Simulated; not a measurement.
# NSc, r2SCAN: a self-consistent calculation at fixed positions

Program: an electronic-structure code (development build), plane waves with its own PAW datasets. The cell is a known structure type with other elements put in, at an estimated volume. It was generated, and needn't be a real material.

## Input

Lengths are in Å, energies in eV and positions fractional. Keys for the starting density, mixing and convergence are left out.

```yaml
crystal:
  lattice:
    - [0.0, 2.236744, 2.236744]
    - [2.236744, 0.0, 2.236744]
    - [2.236744, 2.236744, 0.0]
  atoms:
    - { symbol: "N", position: [0.5, 0.5, 0.5] }
    - { symbol: Sc, position: [0.0, 0.0, 0.0] }
kpoints:
  mp_grid: { grid: [7, 7, 7], shift: [0.0, 0.0, 0.0] }
magnetization:
  spin_polarized: false
scf:
  occupations: { method: methfessel_paxton, width: 0.027 }
  lower_state_search: "off"
hamiltonian:
  pseudopotentials: { kind: paw }
  xc: r2scan
basis:
  ecutwfc: 500
```

## Result

- Free energy: -2529.7743 eV per cell, -1264.8872 eV per atom (its zero depends on the PAW datasets)
- Energy extrapolated to zero smearing: -2529.7743 eV per cell
- Valence electrons: 16
- k-points at the start of the run: 20
- Spin: not polarised

Electrons near each atom are the smooth valence density's integral over a sphere (radii in Å: N 1.02, Sc 1.40). The spheres may overlap, only waves up to 11 Å⁻¹ are summed, and the values aren't ionic charges.

| Atom | Electrons |
|---|---|
| N 1 | 4.98 |
| Sc 2 | 9.98 |

Long-wave Fourier components of the smooth valence density, as its integral over the cell times exp(-iG·r), in electrons:

| h k l | d, Å | Re | Im |
|---|---|---|---|
| 0 0 1 | 2.583 | 2.45 | 0.00 |
| 0 1 0 | 2.583 | 2.45 | 0.00 |
| 1 0 0 | 2.583 | 2.45 | 0.00 |
| 1 1 1 | 2.583 | 2.45 | 0.00 |
| 0 1 1 | 2.237 | 7.27 | 0.00 |
| 1 0 1 | 2.237 | 7.27 | 0.00 |
| 1 1 0 | 2.237 | 7.27 | 0.00 |
| 0 1 -1 | 1.582 | 3.84 | 0.00 |
| 1 0 -1 | 1.582 | 3.84 | 0.00 |
| 1 1 2 | 1.582 | 3.84 | 0.00 |
| 1 2 1 | 1.582 | 3.84 | 0.00 |
| 1 -1 0 | 1.582 | 3.84 | 0.00 |
| 2 1 1 | 1.582 | 3.84 | 0.00 |
| 0 1 2 | 1.349 | 1.11 | 0.00 |

This state isn't known to be the ground state.
